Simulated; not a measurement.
# Rb2H6, a composed functional: a self-consistent calculation at fixed positions

Program: an electronic-structure code (development build), plane waves with its own PAW datasets. The cell is a known structure type with other elements put in, at an estimated volume, with no exact symmetry. It was generated, and needn't be a real material.

## Input

Lengths are in Å, energies in eV and positions fractional. Keys for the starting density, mixing and convergence are left out.

```yaml
crystal:
  lattice:
    - [2.74271772, 4.76560212, 0.02534176]
    - [-2.82699382, 4.81425847, -0.05800479]
    - [0.10191937, -3.20999093, 4.89529267]
  atoms:
    - { symbol: Rb, position: [0.992998, 0.002804, 0.994645] }
    - { symbol: Rb, position: [0.498017, 0.498199, 0.486419] }
    - { symbol: H, position: [0.863438, 0.61618, 0.740373] }
    - { symbol: H, position: [0.268691, 0.871075, 0.747793] }
    - { symbol: H, position: [0.60698, 0.253744, 0.750164] }
    - { symbol: H, position: [0.110342, 0.382648, 0.239716] }
    - { symbol: H, position: [0.743296, 0.103671, 0.211854] }
    - { symbol: H, position: [0.361903, 0.764001, 0.252858] }
kpoints:
  mp_grid: { grid: [4, 4, 4], shift: [0.0, 0.0, 0.0] }
magnetization:
  spin_polarized: false
scf:
  occupations: { method: fermi_dirac, width: 0.0317 }
  lower_state_search: "off"
hamiltonian:
  pseudopotentials: { kind: paw }
  xc: { exchange: { pbe: 0.17, rpbe: 0.83 }, correlation: pbe }
basis:
  ecutwfc: 420
```

## Result

- Free energy: -6628.9886 eV per cell, -828.6236 eV per atom (its zero depends on the PAW datasets)
- Energy extrapolated to zero smearing: -6628.9825 eV per cell
- Valence electrons: 24
- k-points at the start of the run: 36
- Spin: not polarised

Electrons near each atom are the smooth valence density's integral over a sphere (radii in Å: Rb 1.40, H 0.66). The spheres may overlap, only waves up to 11 Å⁻¹ are summed, and the values aren't ionic charges.

| Atom | Electrons |
|---|---|
| Rb 1 | 7.64 |
| Rb 2 | 7.63 |
| H 3 | 0.58 |
| H 4 | 0.58 |
| H 5 | 0.57 |
| H 6 | 0.58 |
| H 7 | 0.59 |
| H 8 | 0.58 |

Long-wave Fourier components of the smooth valence density, as its integral over the cell times exp(-iG·r), in electrons:

| h k l | d, Å | Re | Im |
|---|---|---|---|
| 0 0 1 | 4.883 | 0.23 | -0.29 |
| 1 0 0 | 4.572 | -0.19 | 0.16 |
| 0 1 0 | 4.564 | 0.05 | -0.09 |
| 1 1 -1 | 4.561 | -0.03 | 0.49 |
| 0 1 -1 | 4.100 | 12.0 | -0.76 |
| 1 1 0 | 3.997 | 11.6 | 0.23 |
| 1 0 -1 | 3.961 | 11.8 | 0.06 |
| 1 0 1 | 2.938 | 7.49 | 0.61 |
| 1 1 -2 | 2.918 | 7.35 | -0.66 |
| 0 1 1 | 2.882 | 7.54 | 0.16 |
| 1 2 -1 | 2.791 | 5.67 | -0.28 |
| 1 -1 0 | 2.784 | 5.48 | 0.18 |
| 2 1 -1 | 2.749 | 5.48 | -0.07 |
| 0 1 -2 | 2.541 | 0.22 | 0.24 |

This state isn't known to be the ground state.
